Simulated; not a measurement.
# Si2CoOs2, r2SCAN +U: a self-consistent calculation at fixed positions

Program: an electronic-structure code (development build), plane waves with its own PAW datasets. The cell is a known structure type with other elements put in, at an estimated volume. It was generated, and needn't be a real material.

## Input

Lengths are in Å, energies in eV and positions fractional. Keys for the starting density, mixing and convergence are left out.

```yaml
crystal:
  lattice:
    - [0.0, 3.928071, 0.0]
    - [3.928071, 0.0, 0.0]
    - [1.964035, 1.964035, -4.597903]
  atoms:
    - { symbol: Si, position: [0.375, 0.375, 0.25] }
    - { symbol: Si, position: [0.625, 0.625, 0.75] }
    - { symbol: Co, position: [0.0, 0.0, 0.0] }
    - { symbol: Os, position: [0.75, 0.25, 0.5] }
    - { symbol: Os, position: [0.25, 0.75, 0.5] }
kpoints:
  mp_grid: { grid: [5, 5, 4], shift: [0.0, 0.0, 0.5] }
magnetization:
  spin_polarized: false
scf:
  occupations: { method: fermi_dirac, width: 0.0615 }
  lower_state_search: "off"
hamiltonian:
  pseudopotentials: { kind: paw }
  xc: r2scan
  hubbard:
    projectors: all-electron-ortho-atomic
    sites:
      - { species: Co, l: d, u: 4.38, j: 0.61 }
      - { species: Os, l: d, u: 1.57, j: 0.51 }
basis:
  ecutwfc: 500
```

## Result

- Free energy: -29197.7595 eV per cell, -5839.5519 eV per atom (its zero depends on the PAW datasets)
- Energy extrapolated to zero smearing: -29197.7263 eV per cell
- Valence electrons: 57
- k-points at the start of the run: 30
- Spin: not polarised

Electrons near each atom are the smooth valence density's integral over a sphere (radii in Å: Si 1.40, Co 1.39, Os 1.40). The spheres may overlap, only waves up to 11 Å⁻¹ are summed, and the values aren't ionic charges.

| Atom | Electrons |
|---|---|
| Si 1 | 4.63 |
| Si 2 | 4.63 |
| Co 3 | 16.17 |
| Os 4 | 15.51 |
| Os 5 | 15.51 |

Eigenvalues of the Hubbard occupation matrices (for one spin):

- Co 3 3d: 0.29 0.84 0.89 0.94 0.98
- Os 4 5d: 0.65 0.68 0.76 0.79 0.80
- Os 5 5d: 0.65 0.68 0.76 0.79 0.80

Long-wave Fourier components of the smooth valence density, as its integral over the cell times exp(-iG·r), in electrons:

| h k l | d, Å | Re | Im |
|---|---|---|---|
| 0 0 1 | 4.598 | -10.2 | 0.00 |
| 0 1 0 | 3.612 | 11.3 | 0.00 |
| 0 1 1 | 3.612 | 11.3 | 0.00 |
| 1 0 0 | 3.612 | 11.3 | 0.00 |
| 1 0 1 | 3.612 | 11.3 | 0.00 |
| 1 1 1 | 2.778 | -2.93 | 0.00 |
| 1 -1 0 | 2.778 | -3.11 | 0.00 |
| 0 1 -1 | 2.417 | 11.9 | 0.00 |
| 1 0 -1 | 2.417 | 11.9 | 0.00 |
| 0 1 2 | 2.417 | 11.9 | 0.00 |
| 1 0 2 | 2.417 | 11.9 | 0.00 |
| 1 1 0 | 2.377 | 24.7 | 0.00 |
| 1 1 2 | 2.377 | 24.7 | 0.00 |
| 1 -1 1 | 2.377 | 24.5 | 0.00 |

A later search on this cell and these settings reached a state 32 meV per atom lower, so the state above isn't the ground state.
